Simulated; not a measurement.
# S2F2Nd2, r2SCAN: a self-consistent calculation at fixed positions

Program: an electronic-structure code (development build), plane waves with its own PAW datasets. The cell is strained, with displaced atoms. It was generated, and needn't be a real material.

## Input

Lengths are in Å, energies in eV and positions fractional. Keys for the starting density, mixing and convergence are left out.

```yaml
crystal:
  lattice:
    - [3.908064, 0.027308, 0.147671]
    - [0.027308, 4.144653, 0.051643]
    - [0.259277, 0.090673, 6.877183]
  atoms:
    - { symbol: S, position: [0.264707, 0.240651, 0.643643] }
    - { symbol: S, position: [0.746102, 0.752444, 0.341134] }
    - { symbol: F, position: [0.739401, 0.242061, 0.003289] }
    - { symbol: F, position: [0.237732, 0.736654, 0.008439] }
    - { symbol: Nd, position: [0.238142, 0.230293, 0.239556] }
    - { symbol: Nd, position: [0.746933, 0.751418, 0.764204] }
kpoints:
  mp_grid: { grid: [5, 4, 3], shift: [0.0, 0.5, 0.0] }
magnetization:
  spin_polarized: false
scf:
  occupations: { method: fermi_dirac }
  lower_state_search: standard
hamiltonian:
  pseudopotentials: { kind: paw }
  xc: r2scan
basis:
  ecutwfc: 500
```

## Result

- Free energy: -18129.4435 eV per cell, -3021.5739 eV per atom (its zero depends on the PAW datasets)
- Energy extrapolated to zero smearing: -18129.0592 eV per cell
- Valence electrons: 54
- k-points at the start of the run: 30
- Spin: not polarised

Electrons near each atom are the smooth valence density's integral over a sphere (radii in Å: S 1.32, F 0.96, Nd 1.40). The spheres may overlap, only waves up to 11 Å⁻¹ are summed, and the values aren't ionic charges.

| Atom | Electrons |
|---|---|
| S 1 | 5.42 |
| S 2 | 5.42 |
| F 3 | 6.73 |
| F 4 | 6.73 |
| Nd 5 | 11.38 |
| Nd 6 | 11.34 |

Long-wave Fourier components of the smooth valence density, as the integral over the cell of the density times exp(-iG·r), in electrons:

| h k l | d, Å | Re | Im |
|---|---|---|---|
| 0 0 1 | 6.861 | 9.11 | -0.82 |
| 0 1 0 | 4.143 | 1.30 | 0.06 |
| 1 0 0 | 3.900 | 0.11 | 0.04 |
| 0 1 1 | 3.587 | -10.1 | -0.34 |
| 0 1 -1 | 3.508 | 9.31 | 1.18 |
| 1 0 1 | 3.505 | -9.72 | -0.47 |
| 0 0 2 | 3.430 | -5.39 | -0.70 |
| 1 0 -1 | 3.286 | 9.80 | 1.27 |
| 1 1 0 | 2.857 | -6.43 | 0.28 |
| 1 -1 0 | 2.823 | 6.17 | -0.44 |
| 1 1 1 | 2.708 | 11.0 | 0.96 |
| 1 0 2 | 2.677 | -6.23 | -0.29 |
| 0 1 2 | 2.675 | -6.36 | -0.56 |
| 1 -1 1 | 2.645 | -11.9 | 0.34 |

This state isn't known to be the ground state. Spin polarisation was switched off, and a magnetic state may lie much lower.
